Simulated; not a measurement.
# Mg2Gd4Si4, PBE: a self-consistent calculation at fixed positions

Program: an electronic-structure code (development build), plane waves with its own PAW datasets. The cell is a known structure type with other elements put in, at an estimated volume. It was generated, and needn't be a real material.

## Input

Lengths are in Å, energies in eV and positions fractional. Keys for the starting density, mixing and convergence are left out.

```yaml
crystal:
  lattice:
    - [7.28082245, 0.0, 0.0]
    - [0.0, 7.28082245, 0.0]
    - [0.0, 0.0, 4.27425066]
  atoms:
    - { symbol: Mg, position: [0.0, 0.0, 0.0] }
    - { symbol: Mg, position: [0.5, 0.5, 0.0] }
    - { symbol: Gd, position: [0.1782, 0.6782, 0.5] }
    - { symbol: Gd, position: [0.3218, 0.1782, 0.5] }
    - { symbol: Gd, position: [0.8218, 0.3218, 0.5] }
    - { symbol: Gd, position: [0.6782, 0.8218, 0.5] }
    - { symbol: Si, position: [0.38163, 0.88163, 0.0] }
    - { symbol: Si, position: [0.11837, 0.38163, 0.0] }
    - { symbol: Si, position: [0.61837, 0.11837, 0.0] }
    - { symbol: Si, position: [0.88163, 0.61837, 0.0] }
kpoints:
  mp_grid: { grid: [3, 3, 4], shift: [0.0, 0.0, 0.0] }
magnetization:
  spin_polarized: true
scf:
  occupations: { method: fermi_dirac }
hamiltonian:
  pseudopotentials: { kind: paw }
  xc: pbe
basis:
  ecutwfc: 420
```

## Result

- Free energy: -43726.8551 eV per cell, -4372.6855 eV per atom (its zero depends on the PAW datasets)
- Energy extrapolated to zero smearing: -43726.7875 eV per cell
- Valence electrons: 108
- k-points at the start of the run: 19 (the crystal's symmetry wasn't imposed)
- Spin: collinear
- Total spin moment of the cell: about 0.0 μB

Electrons near each atom are the smooth valence density's integral over a sphere (radii in Å: Mg 1.40, Gd 1.40, Si 1.40). The spheres may overlap, only waves up to 11 Å⁻¹ are summed, and the values aren't ionic charges. The spin moments are the program's own, from other spheres that don't overlap.

| Atom | Electrons | Spin moment, μB |
|---|---|---|
| Mg 1 | 8.94 | 0.00 |
| Mg 2 | 8.94 | 0.00 |
| Gd 3 | 15.72 | -7.02 |
| Gd 4 | 15.72 | -7.02 |
| Gd 5 | 15.72 | 7.02 |
| Gd 6 | 15.72 | 7.02 |
| Si 7 | 3.36 | 0.01 |
| Si 8 | 3.36 | 0.01 |
| Si 9 | 3.36 | -0.01 |
| Si 10 | 3.36 | -0.01 |

Long-wave Fourier components of the smooth valence density, as its integral over the cell times exp(-iG·r), in electrons:

| h k l | d, Å | Re | Im |
|---|---|---|---|
| 1 1 0 | 5.148 | 0.42 | 0.00 |
| 1 -1 0 | 5.148 | 0.42 | 0.00 |
| 0 0 1 | 4.274 | -28.1 | 0.00 |
| 0 2 0 | 3.640 | -13.9 | 0.00 |
| 2 0 0 | 3.640 | -13.9 | 0.00 |
| 1 1 1 | 3.289 | 20.3 | 0.00 |
| 1 1 -1 | 3.289 | 20.3 | 0.00 |
| 1 -1 1 | 3.289 | 20.3 | 0.00 |
| 1 -1 -1 | 3.289 | 20.3 | 0.00 |
| 1 2 0 | 3.256 | -27.5 | 0.00 |
| 1 -2 0 | 3.256 | 27.5 | 0.00 |
| 2 1 0 | 3.256 | 27.5 | 0.00 |
| 2 -1 0 | 3.256 | -27.5 | 0.00 |
| 0 2 1 | 2.771 | 37.8 | 0.00 |

This state isn't known to be the ground state.
